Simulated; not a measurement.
# Co6Al4Si6, r2SCAN: a self-consistent calculation at fixed positions

Program: an electronic-structure code (development build), plane waves with its own PAW datasets. The cell is a known structure type with other elements put in, then strained and with its atoms displaced. It was generated, and needn't be a real material.

## Input

Lengths are in Å, energies in eV and positions fractional. Keys for the starting density, mixing and convergence are left out.

```yaml
crystal:
  lattice:
    - [4.548476, 0.033727, -0.030697]
    - [-1.160531, 5.977756, 0.068534]
    - [-2.071663, -1.796536, 6.699141]
  atoms:
    - { symbol: Co, position: [0.033128, 0.312527, 0.428702] }
    - { symbol: Co, position: [0.979036, 0.675275, 0.582439] }
    - { symbol: Co, position: [0.158386, 0.337459, 0.067085] }
    - { symbol: Co, position: [0.882583, 0.685472, 0.942727] }
    - { symbol: Co, position: [0.337234, 0.043371, 0.213829] }
    - { symbol: Co, position: [0.622853, 0.965674, 0.758173] }
    - { symbol: Al, position: [0.04806, 0.683781, 0.281424] }
    - { symbol: Al, position: [0.885509, 0.364857, 0.746941] }
    - { symbol: Al, position: [0.412828, 0.695275, 0.03504] }
    - { symbol: Al, position: [0.558446, 0.305187, 0.953129] }
    - { symbol: Si, position: [0.289117, 0.025875, 0.5063] }
    - { symbol: Si, position: [0.736564, 0.977101, 0.491686] }
    - { symbol: Si, position: [0.568235, 0.413361, 0.339886] }
    - { symbol: Si, position: [0.470972, 0.584903, 0.674834] }
    - { symbol: Si, position: [0.854378, 0.027223, 0.114693] }
    - { symbol: Si, position: [0.194097, 0.998446, 0.902335] }
kpoints:
  mp_grid: { grid: [4, 3, 3], shift: [0.5, 0.5, 0.5] }
magnetization:
  spin_polarized: false
scf:
  occupations: { method: fermi_dirac }
  lower_state_search: "off"
hamiltonian:
  pseudopotentials: { kind: paw }
  xc: r2scan
basis:
  ecutwfc: 500
```

## Result

- Free energy: -36787.0384 eV per cell, -2299.1899 eV per atom (its zero depends on the PAW datasets)
- Energy extrapolated to zero smearing: -36786.9360 eV per cell
- Valence electrons: 138
- k-points at the start of the run: 18
- Spin: not polarised

Electrons near each atom are the smooth valence density's integral over a sphere (radii in Å: Co 1.39, Al 1.40, Si 1.40). The spheres may overlap, only waves up to 11 Å⁻¹ are summed, and the values aren't ionic charges.

| Atom | Electrons |
|---|---|
| Co 1 | 17.34 |
| Co 2 | 17.39 |
| Co 3 | 17.73 |
| Co 4 | 17.83 |
| Co 5 | 17.98 |
| Co 6 | 17.74 |
| Al 7 | 2.69 |
| Al 8 | 2.81 |
| Al 9 | 2.82 |
| Al 10 | 2.97 |
| Si 11 | 4.36 |
| Si 12 | 4.07 |
| Si 13 | 4.00 |
| Si 14 | 4.01 |
| Si 15 | 4.28 |
| Si 16 | 4.39 |

Long-wave Fourier components of the smooth valence density, as its integral over the cell times exp(-iG·r), in electrons:

| h k l | d, Å | Re | Im |
|---|---|---|---|
| 0 0 1 | 6.703 | 5.05 | 0.52 |
| 0 1 0 | 5.800 | 5.91 | -0.57 |
| 0 1 -1 | 5.048 | 31.7 | 1.00 |
| 1 0 -1 | 4.274 | 22.4 | -1.57 |
| 1 0 0 | 4.208 | 26.5 | -5.33 |
| 0 1 1 | 3.931 | -25.3 | 1.15 |
| 1 -1 0 | 3.903 | -6.47 | -3.10 |
| 1 -1 -1 | 3.612 | 17.7 | 2.18 |
| 0 0 2 | 3.351 | 10.9 | -6.29 |
| 1 1 -1 | 3.292 | 13.7 | 4.66 |
| 0 1 -2 | 3.274 | -37.0 | 1.88 |
| 1 0 -2 | 3.202 | 56.4 | -3.05 |
| 1 -1 1 | 3.176 | 11.2 | -9.65 |
| 1 0 1 | 3.120 | -36.1 | -5.33 |

This state isn't known to be the ground state.
